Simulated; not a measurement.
# Fe4Ru2, r2SCAN: a self-consistent calculation at fixed positions

Program: an electronic-structure code (development build), plane waves with its own PAW datasets. The cell is a known structure type with other elements put in, at an estimated volume. It was generated, and needn't be a real material.

## Input

Lengths are in Å, energies in eV and positions fractional. Keys for the starting density, mixing and convergence are left out.

```yaml
crystal:
  lattice:
    - [-2.628147, 2.628147, 2.341844]
    - [2.628147, -2.628147, 2.341844]
    - [2.628147, 2.628147, -2.341844]
  atoms:
    - { symbol: Fe, position: [0.665, 0.165, 0.83] }
    - { symbol: Fe, position: [0.165, 0.335, 0.5] }
    - { symbol: Fe, position: [0.335, 0.835, 0.17] }
    - { symbol: Fe, position: [0.835, 0.665, 0.5] }
    - { symbol: Ru, position: [0.25, 0.25, 0.0] }
    - { symbol: Ru, position: [0.75, 0.75, 0.0] }
kpoints:
  mp_grid: { grid: [5, 5, 5], shift: [0.5, 0.5, 0.5] }
magnetization:
  spin_polarized: false
scf:
  occupations: { method: fermi_dirac }
  lower_state_search: "off"
hamiltonian:
  pseudopotentials: { kind: paw }
  xc: r2scan
basis:
  ecutwfc: 500
```

## Result

- Free energy: -29716.2429 eV per cell, -4952.7071 eV per atom (its zero depends on the PAW datasets)
- Energy extrapolated to zero smearing: -29716.0878 eV per cell
- Valence electrons: 96
- k-points at the start of the run: 18
- Spin: not polarised

Electrons near each atom are the smooth valence density's integral over a sphere (radii in Å: Fe 1.40, Ru 1.40). The spheres may overlap, only waves up to 11 Å⁻¹ are summed, and the values aren't ionic charges.

| Atom | Electrons |
|---|---|
| Fe 1 | 16.66 |
| Fe 2 | 16.66 |
| Fe 3 | 16.66 |
| Fe 4 | 16.66 |
| Ru 5 | 16.57 |
| Ru 6 | 16.57 |

Long-wave Fourier components of the smooth valence density, as its integral over the cell times exp(-iG·r), in electrons:

| h k l | d, Å | Re | Im |
|---|---|---|---|
| 0 0 1 | 3.717 | 9.55 | 0.00 |
| 1 -1 0 | 3.717 | 9.55 | 0.00 |
| 1 -1 1 | 2.628 | -3.54 | 0.00 |
| 1 -1 -1 | 2.628 | -3.54 | 0.00 |
| 1 1 -1 | 2.342 | 24.0 | 0.00 |
| 0 1 1 | 2.101 | 26.5 | 0.00 |
| 0 1 -2 | 2.101 | -26.5 | 0.00 |
| 1 0 1 | 2.101 | -26.5 | 0.00 |
| 1 0 -2 | 2.101 | 26.5 | 0.00 |
| 1 -2 0 | 2.101 | -26.5 | 0.00 |
| 1 -2 1 | 2.101 | 26.5 | 0.00 |
| 2 -1 0 | 2.101 | 26.5 | 0.00 |
| 2 -1 -1 | 2.101 | -26.5 | 0.00 |
| 0 2 -1 | 1.981 | -19.9 | 0.00 |

This state isn't known to be the ground state.
